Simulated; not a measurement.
# Zn2P2Ca, a composed functional: a self-consistent calculation at fixed positions

Program: an electronic-structure code (development build), plane waves with its own PAW datasets. The cell is disordered. It was generated, and needn't be a real material.

## Input

Lengths are in Å, energies in eV and positions fractional. Keys for the starting density, mixing and convergence are left out.

```yaml
crystal:
  lattice:
    - [4.700572, -0.413746, 0.038918]
    - [-0.010572, 4.291101, -0.422424]
    - [-0.287391, 0.460815, 5.203722]
  atoms:
    - { symbol: Zn, position: [0.972818, 0.365651, 0.530103] }
    - { symbol: Zn, position: [0.653448, 0.028014, 0.183887] }
    - { symbol: P, position: [0.139847, 0.924349, 0.271815] }
    - { symbol: P, position: [0.339239, 0.457135, 0.17037] }
    - { symbol: Ca, position: [0.513587, 0.737926, 0.686787] }
kpoints:
  mp_grid: { grid: [4, 4, 4], shift: [0.0, 0.0, 0.0] }
magnetization:
  spin_polarized: false
scf:
  occupations: { method: fermi_dirac }
  lower_state_search: "off"
hamiltonian:
  pseudopotentials: { kind: paw }
  xc: { exchange: rpbe, correlation: pbe }
basis:
  ecutwfc: 420
```

## Result

- Free energy: -9987.5101 eV per cell, -1997.5020 eV per atom (its zero depends on the PAW datasets)
- Energy extrapolated to zero smearing: -9987.4696 eV per cell
- Valence electrons: 44
- k-points at the start of the run: 36
- Spin: not polarised

Electrons near each atom are the smooth valence density's integral over a sphere (radii in Å: Zn 1.40, P 1.39, Ca 1.40). The spheres may overlap, only waves up to 11 Å⁻¹ are summed, and the values aren't ionic charges.

| Atom | Electrons |
|---|---|
| Zn 1 | 11.20 |
| Zn 2 | 11.40 |
| P 3 | 4.64 |
| P 4 | 4.55 |
| Ca 5 | 8.47 |

Long-wave Fourier components of the smooth valence density, as its integral over the cell times exp(-iG·r), in electrons:

| h k l | d, Å | Re | Im |
|---|---|---|---|
| 0 0 1 | 5.224 | -7.85 | -7.10 |
| 1 0 0 | 4.692 | -2.86 | 5.32 |
| 0 1 0 | 4.294 | 2.27 | -1.41 |
| 1 0 -1 | 3.591 | -11.8 | 0.26 |
| 1 0 1 | 3.398 | -6.52 | 1.00 |
| 0 1 -1 | 3.341 | 13.5 | 12.8 |
| 1 -1 0 | 3.322 | -10.2 | 17.1 |
| 0 1 1 | 3.293 | 2.99 | -6.49 |
| 1 1 0 | 3.033 | -5.74 | -4.18 |
| 1 -1 -1 | 2.839 | 5.27 | -7.36 |
| 1 -1 1 | 2.768 | 3.03 | -0.44 |
| 1 1 -1 | 2.677 | -10.4 | 11.5 |
| 0 0 2 | 2.612 | -3.08 | -12.7 |
| 1 1 1 | 2.572 | 15.3 | 12.5 |

This state isn't known to be the ground state.
